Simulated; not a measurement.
# V4O10Na2, r2SCAN: a self-consistent calculation at fixed positions

Program: an electronic-structure code (development build), plane waves with its own PAW datasets. The cell is strained, with displaced atoms. It was generated, and needn't be a real material.

## Input

Lengths are in Å, energies in eV and positions fractional. Keys for the starting density, mixing and convergence are left out.

```yaml
crystal:
  lattice:
    - [11.31212521, 0.36988956, 0.03926574]
    - [0.11805334, 3.69736185, 0.06184041]
    - [0.01666303, 0.08222547, 4.62893226]
  atoms:
    - { symbol: V, position: [0.09679765, 0.75108174, 0.60182224] }
    - { symbol: V, position: [0.40254374, 0.75565667, 0.57780049] }
    - { symbol: V, position: [0.59867242, 0.26559498, 0.41821817] }
    - { symbol: V, position: [0.90357527, 0.22548934, 0.37086741] }
    - { symbol: O, position: [0.23909549, 0.73650067, 0.47605912] }
    - { symbol: O, position: [0.74495228, 0.24273897, 0.50887337] }
    - { symbol: O, position: [0.10736964, 0.77701818, 0.95521062] }
    - { symbol: O, position: [0.3885042, 0.74314581, 0.9651683] }
    - { symbol: O, position: [0.6261512, 0.24264582, 0.06062973] }
    - { symbol: O, position: [0.89023714, 0.2515068, 0.08542896] }
    - { symbol: O, position: [0.07924511, 0.23837327, 0.48951236] }
    - { symbol: O, position: [0.42673412, 0.25672319, 0.49639825] }
    - { symbol: O, position: [0.56910853, 0.72872152, 0.50619482] }
    - { symbol: O, position: [0.92048968, 0.76911672, 0.50810619] }
    - { symbol: Na, position: [0.24370686, 0.24382353, 0.11440108] }
    - { symbol: Na, position: [0.75098556, 0.75552976, 0.83948698] }
kpoints:
  mp_grid: { grid: [2, 5, 4], shift: [0.0, 0.5, 0.5] }
magnetization:
  spin_polarized: false
scf:
  occupations: { method: gaussian, width: 0.0577 }
  lower_state_search: "off"
hamiltonian:
  pseudopotentials: { kind: paw }
  xc: r2scan
basis:
  ecutwfc: 500
```

## Result

- Free energy: -20341.3204 eV per cell, -1271.3325 eV per atom (its zero depends on the PAW datasets)
- Energy extrapolated to zero smearing: -20341.3156 eV per cell
- Valence electrons: 130
- k-points at the start of the run: 20
- Spin: not polarised

Electrons near each atom are the smooth valence density's integral over a sphere (radii in Å: V 1.40, O 0.95, Na 1.40). The spheres may overlap, only waves up to 11 Å⁻¹ are summed, and the values aren't ionic charges.

| Atom | Electrons |
|---|---|
| V 1 | 14.20 |
| V 2 | 13.36 |
| V 3 | 14.23 |
| V 4 | 15.54 |
| O 5 | 5.80 |
| O 6 | 5.84 |
| O 7 | 5.71 |
| O 8 | 5.57 |
| O 9 | 5.67 |
| O 10 | 6.41 |
| O 11 | 5.77 |
| O 12 | 5.79 |
| O 13 | 5.83 |
| O 14 | 5.79 |
| Na 15 | 8.28 |
| Na 16 | 8.32 |

Long-wave Fourier components of the smooth valence density, as the integral over the cell of the density times exp(-iG·r), in electrons:

| h k l | d, Å | Re | Im |
|---|---|---|---|
| 1 0 0 | 11.294 | 0.93 | 0.36 |
| 2 0 0 | 5.647 | 4.11 | -1.64 |
| 0 0 1 | 4.627 | -35.6 | -2.66 |
| 1 0 1 | 4.290 | 7.23 | -2.87 |
| 1 0 -1 | 4.273 | -2.78 | 0.53 |
| 3 0 0 | 3.765 | -0.97 | -1.25 |
| 0 1 0 | 3.690 | 2.16 | -0.04 |
| 2 0 1 | 3.589 | -15.1 | -0.36 |
| 1 1 0 | 3.576 | 24.3 | 0.28 |
| 2 0 -1 | 3.570 | -21.3 | 2.16 |
| 1 -1 0 | 3.443 | -16.0 | 0.43 |
| 2 1 0 | 3.184 | -1.07 | 2.84 |
| 2 -1 0 | 3.002 | 1.17 | 0.28 |
| 0 1 1 | 2.934 | -33.8 | -1.90 |

This state isn't known to be the ground state.
